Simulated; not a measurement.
# Tl2Au6Rb4, r2SCAN: a self-consistent calculation at fixed positions

Program: an electronic-structure code (development build), plane waves with its own PAW datasets. The cell matches entry 4302645 of the Crystallography Open Database, at 0.976 times its volume per atom.

## Input

Lengths are in Å, energies in eV and positions fractional. Keys for the starting density, mixing and convergence are left out.

```yaml
crystal:
  lattice:
    - [5.614023, 0.0, 0.0]
    - [0.0, 6.687111, 0.0]
    - [0.0, 0.0, 8.971664]
  atoms:
    - { symbol: Tl, position: [0.25, 0.5, 0.57444] }
    - { symbol: Tl, position: [0.75, 0.5, 0.42556] }
    - { symbol: Au, position: [0.25, 0.20949, 0.78478] }
    - { symbol: Au, position: [0.25, 0.79051, 0.78478] }
    - { symbol: Au, position: [0.75, 0.79051, 0.21522] }
    - { symbol: Au, position: [0.75, 0.20949, 0.21522] }
    - { symbol: Au, position: [0.0, 0.0, 0.0] }
    - { symbol: Au, position: [0.5, 0.0, 0.0] }
    - { symbol: Rb, position: [0.25, 0.0, 0.3741] }
    - { symbol: Rb, position: [0.75, 0.0, 0.6259] }
    - { symbol: Rb, position: [0.25, 0.5, 0.1328] }
    - { symbol: Rb, position: [0.75, 0.5, 0.8672] }
kpoints:
  mp_grid: { grid: [3, 3, 2], shift: [0.5, 0.0, 0.5] }
magnetization:
  spin_polarized: false
scf:
  occupations: { method: cold, width: 0.0361 }
  lower_state_search: "off"
hamiltonian:
  pseudopotentials: { kind: paw }
  xc: r2scan
basis:
  ecutwfc: 500
```

## Result

- Free energy: -115013.9920 eV per cell, -9584.4993 eV per atom (its zero depends on the PAW datasets)
- Energy extrapolated to zero smearing: -115013.9920 eV per cell
- Valence electrons: 176
- k-points at the start of the run: 4
- Spin: not polarised

Electrons near each atom are the smooth valence density's integral over a sphere (radii in Å: Tl 1.40, Au 1.40, Rb 1.40). The spheres may overlap, only waves up to 11 Å⁻¹ are summed, and the values aren't ionic charges.

| Atom | Electrons |
|---|---|
| Tl 1 | 11.38 |
| Tl 2 | 11.38 |
| Au 3 | 17.92 |
| Au 4 | 17.92 |
| Au 5 | 17.92 |
| Au 6 | 17.92 |
| Au 7 | 17.91 |
| Au 8 | 17.91 |
| Rb 9 | 7.48 |
| Rb 10 | 7.48 |
| Rb 11 | 7.48 |
| Rb 12 | 7.48 |

Long-wave Fourier components of the smooth valence density, as its integral over the cell times exp(-iG·r), in electrons:

| h k l | d, Å | Re | Im |
|---|---|---|---|
| 0 0 1 | 8.972 | 29.5 | 0.00 |
| 0 1 0 | 6.687 | 28.9 | 0.00 |
| 0 1 1 | 5.362 | 36.2 | 0.00 |
| 0 1 -1 | 5.362 | 36.2 | 0.00 |
| 1 0 1 | 4.759 | 51.6 | 0.00 |
| 1 0 -1 | 4.759 | -51.6 | 0.00 |
| 0 0 2 | 4.486 | -14.7 | 0.00 |
| 1 1 1 | 3.877 | 6.26 | 0.00 |
| 1 1 -1 | 3.877 | -6.26 | 0.00 |
| 1 -1 1 | 3.877 | 6.26 | 0.00 |
| 1 -1 -1 | 3.877 | -6.26 | 0.00 |
| 0 1 2 | 3.725 | 5.87 | 0.00 |
| 0 1 -2 | 3.725 | 5.87 | 0.00 |
| 1 0 2 | 3.505 | 9.37 | 0.00 |

This state isn't known to be the ground state.
